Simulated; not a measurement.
# S4Sn2, r2SCAN: a self-consistent calculation at fixed positions

Program: an electronic-structure code (development build), plane waves with its own PAW datasets. The cell is a crystal's, with a point defect. It was generated, and needn't be a real material.

## Input

Lengths are in Å, energies in eV and positions fractional. Keys for the starting density, mixing and convergence are left out.

```yaml
crystal:
  lattice:
    - [5.542925, 3.116125, 0.194841]
    - [-1.842101, 3.106528, -0.056586]
    - [0.203226, 0.011705, 5.771897]
  atoms:
    - { symbol: S, position: [0.991332, 0.944148, 0.967615] }
    - { symbol: Sn, position: [0.507643, 0.464237, 0.033888] }
    - { symbol: S, position: [0.338439, 0.012829, 0.722107] }
    - { symbol: S, position: [0.798851, 0.52063, 0.746193] }
    - { symbol: S, position: [0.178172, 0.492543, 0.292121] }
    - { symbol: Sn, position: [0.697223, 0.981824, 0.249285] }
kpoints:
  mp_grid: { grid: [3, 5, 3], shift: [0.0, 0.5, 0.5] }
magnetization:
  spin_polarized: false
scf:
  occupations: { method: fermi_dirac }
  lower_state_search: "off"
hamiltonian:
  pseudopotentials: { kind: paw }
  xc: r2scan
basis:
  ecutwfc: 500
```

## Result

- Free energy: -15696.5531 eV per cell, -2616.0922 eV per atom (its zero depends on the PAW datasets)
- Energy extrapolated to zero smearing: -15696.4990 eV per cell
- Valence electrons: 52
- k-points at the start of the run: 23
- Spin: not polarised

Electrons near each atom are the smooth valence density's integral over a sphere (radii in Å: S 1.32, Sn 1.40). The spheres may overlap, only waves up to 11 Å⁻¹ are summed, and the values aren't ionic charges.

| Atom | Electrons |
|---|---|
| S 1 | 5.18 |
| Sn 2 | 12.53 |
| S 3 | 5.09 |
| S 4 | 5.21 |
| S 5 | 5.08 |
| Sn 6 | 12.44 |

Long-wave Fourier components of the smooth valence density, as its integral over the cell times exp(-iG·r), in electrons:

| h k l | d, Å | Re | Im |
|---|---|---|---|
| 1 0 0 | 6.348 | -9.99 | 8.14 |
| 0 0 1 | 5.762 | 13.8 | -8.36 |
| 1 0 1 | 4.403 | -0.50 | 6.04 |
| 1 0 -1 | 4.141 | -12.2 | -1.51 |
| 0 1 0 | 3.609 | -0.06 | 0.11 |
| 2 0 0 | 3.174 | -0.81 | -3.90 |
| 1 -1 0 | 3.167 | 6.09 | 2.59 |
| 1 1 0 | 3.109 | 2.94 | 7.75 |
| 0 1 -1 | 3.102 | -5.32 | 2.56 |
| 0 1 1 | 3.018 | -4.97 | -4.33 |
| 0 0 2 | 2.881 | -5.30 | -2.30 |
| 2 0 1 | 2.855 | 0.03 | 2.94 |
| 1 -1 1 | 2.845 | 23.3 | -2.86 |
| 1 1 1 | 2.740 | 22.0 | 2.80 |

This state isn't known to be the ground state.
